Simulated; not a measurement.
# LuPt3, PBE: a self-consistent calculation at fixed positions

Program: an electronic-structure code (development build), plane waves with its own PAW datasets. The cell is a known structure type with other elements put in, at an estimated volume. It was generated, and needn't be a real material.

## Input

Lengths are in Å, energies in eV and positions fractional. Keys for the starting density, mixing and convergence are left out.

```yaml
crystal:
  lattice:
    - [4.092956, 0.0, 0.0]
    - [0.0, 4.092956, 0.0]
    - [0.0, 0.0, 4.092956]
  atoms:
    - { symbol: Lu, position: [0.0, 0.0, 0.0] }
    - { symbol: Pt, position: [0.0, 0.5, 0.5] }
    - { symbol: Pt, position: [0.5, 0.0, 0.5] }
    - { symbol: Pt, position: [0.5, 0.5, 0.0] }
kpoints:
  mp_grid: { grid: [5, 5, 5], shift: [0.0, 0.0, 0.0] }
magnetization:
  spin_polarized: false
scf:
  occupations: { method: methfessel_paxton, width: 0.0828 }
  lower_state_search: "off"
hamiltonian:
  pseudopotentials: { kind: paw }
  xc: pbe
basis:
  ecutwfc: 420
```

## Result

- Free energy: -52305.6231 eV per cell, -13076.4058 eV per atom (its zero depends on the PAW datasets)
- Energy extrapolated to zero smearing: -52305.6231 eV per cell
- Valence electrons: 79
- k-points at the start of the run: 10
- Spin: not polarised

Electrons near each atom are the smooth valence density's integral over a sphere (radii in Å: Lu 1.40, Pt 1.40). The spheres may overlap, only waves up to 11 Å⁻¹ are summed, and the values aren't ionic charges.

| Atom | Electrons |
|---|---|
| Lu 1 | 23.11 |
| Pt 2 | 17.00 |
| Pt 3 | 17.00 |
| Pt 4 | 17.00 |

Long-wave Fourier components of the smooth valence density, as its integral over the cell times exp(-iG·r), in electrons:

| h k l | d, Å | Re | Im |
|---|---|---|---|
| 0 0 1 | 4.093 | 6.40 | 0.00 |
| 0 1 0 | 4.093 | 6.40 | 0.00 |
| 1 0 0 | 4.093 | 6.40 | 0.00 |
| 0 1 1 | 2.894 | 6.33 | 0.00 |
| 0 1 -1 | 2.894 | 6.33 | 0.00 |
| 1 0 1 | 2.894 | 6.33 | 0.00 |
| 1 0 -1 | 2.894 | 6.33 | 0.00 |
| 1 1 0 | 2.894 | 6.33 | 0.00 |
| 1 -1 0 | 2.894 | 6.33 | 0.00 |
| 1 1 1 | 2.363 | 39.3 | 0.00 |
| 1 1 -1 | 2.363 | 39.3 | 0.00 |
| 1 -1 1 | 2.363 | 39.3 | 0.00 |
| 1 -1 -1 | 2.363 | 39.3 | 0.00 |
| 0 0 2 | 2.046 | 32.7 | 0.00 |

This state isn't known to be the ground state.
